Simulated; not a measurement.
# Se6Zr2, PBE: a self-consistent calculation at fixed positions

Program: an electronic-structure code (development build), plane waves with its own PAW datasets. The cell is a slab in vacuum. It was generated, and needn't be a real material.

## Input

Lengths are in Å, energies in eV and positions fractional. Keys for the starting density, mixing and convergence are left out.

```yaml
crystal:
  lattice:
    - [9.460199, 0.0, 0.0]
    - [-0.682486, 6.462824, 0.0]
    - [0.0, 0.0, 11.225239]
  atoms:
    - { symbol: Se, position: [0.535417, 0.416058, 0.238405] }
    - { symbol: Se, position: [0.400811, 0.949354, 0.233976] }
    - { symbol: Zr, position: [0.631089, 0.120804, 0.127427] }
    - { symbol: Zr, position: [0.341206, 0.593908, 0.086059] }
    - { symbol: Se, position: [0.157245, 0.260405, 0.176983] }
    - { symbol: Se, position: [0.813566, 0.460474, 0.040681] }
    - { symbol: Se, position: [0.149175, 0.862197, 0.035646] }
    - { symbol: Se, position: [0.824878, 0.854431, 0.220792] }
kpoints:
  mp_grid: { grid: [2, 3, 1], shift: [0.5, 0.5, 0.0] }
magnetization:
  spin_polarized: false
scf:
  occupations: { method: fermi_dirac }
  lower_state_search: "off"
hamiltonian:
  pseudopotentials: { kind: paw }
  xc: pbe
basis:
  ecutwfc: 420
```

## Result

- Free energy: -41180.8737 eV per cell, -5147.6092 eV per atom (its zero depends on the PAW datasets)
- Energy extrapolated to zero smearing: -41180.6831 eV per cell
- Valence electrons: 120
- k-points at the start of the run: 3
- Spin: not polarised

Electrons near each atom are the smooth valence density's integral over a sphere (radii in Å: Se 1.40, Zr 1.40). The spheres may overlap, only waves up to 11 Å⁻¹ are summed, and the values aren't ionic charges.

| Atom | Electrons |
|---|---|
| Se 1 | 14.92 |
| Se 2 | 14.87 |
| Zr 3 | 9.87 |
| Zr 4 | 9.75 |
| Se 5 | 14.66 |
| Se 6 | 14.67 |
| Se 7 | 14.73 |
| Se 8 | 14.66 |

Long-wave Fourier components of the smooth valence density, as its integral over the cell times exp(-iG·r), in electrons:

| h k l | d, Å | Re | Im |
|---|---|---|---|
| 0 0 1 | 11.225 | 59.7 | -81.3 |
| 1 0 0 | 9.408 | -9.96 | -4.00 |
| 1 0 1 | 7.210 | 5.68 | 12.8 |
| 1 0 -1 | 7.210 | 9.09 | -21.2 |
| 0 1 0 | 6.463 | 3.44 | 0.50 |
| 0 0 2 | 5.613 | -20.7 | -52.0 |
| 1 -1 0 | 5.609 | 0.74 | -18.1 |
| 0 1 1 | 5.601 | -9.34 | -5.37 |
| 0 1 -1 | 5.601 | 0.09 | 11.0 |
| 1 1 0 | 5.084 | 7.05 | -3.80 |
| 1 -1 1 | 5.018 | -14.9 | -23.7 |
| 1 -1 -1 | 5.018 | -6.52 | -2.06 |
| 1 0 2 | 4.820 | 19.2 | -2.02 |
| 1 0 -2 | 4.820 | 28.3 | -2.37 |

This state isn't known to be the ground state.
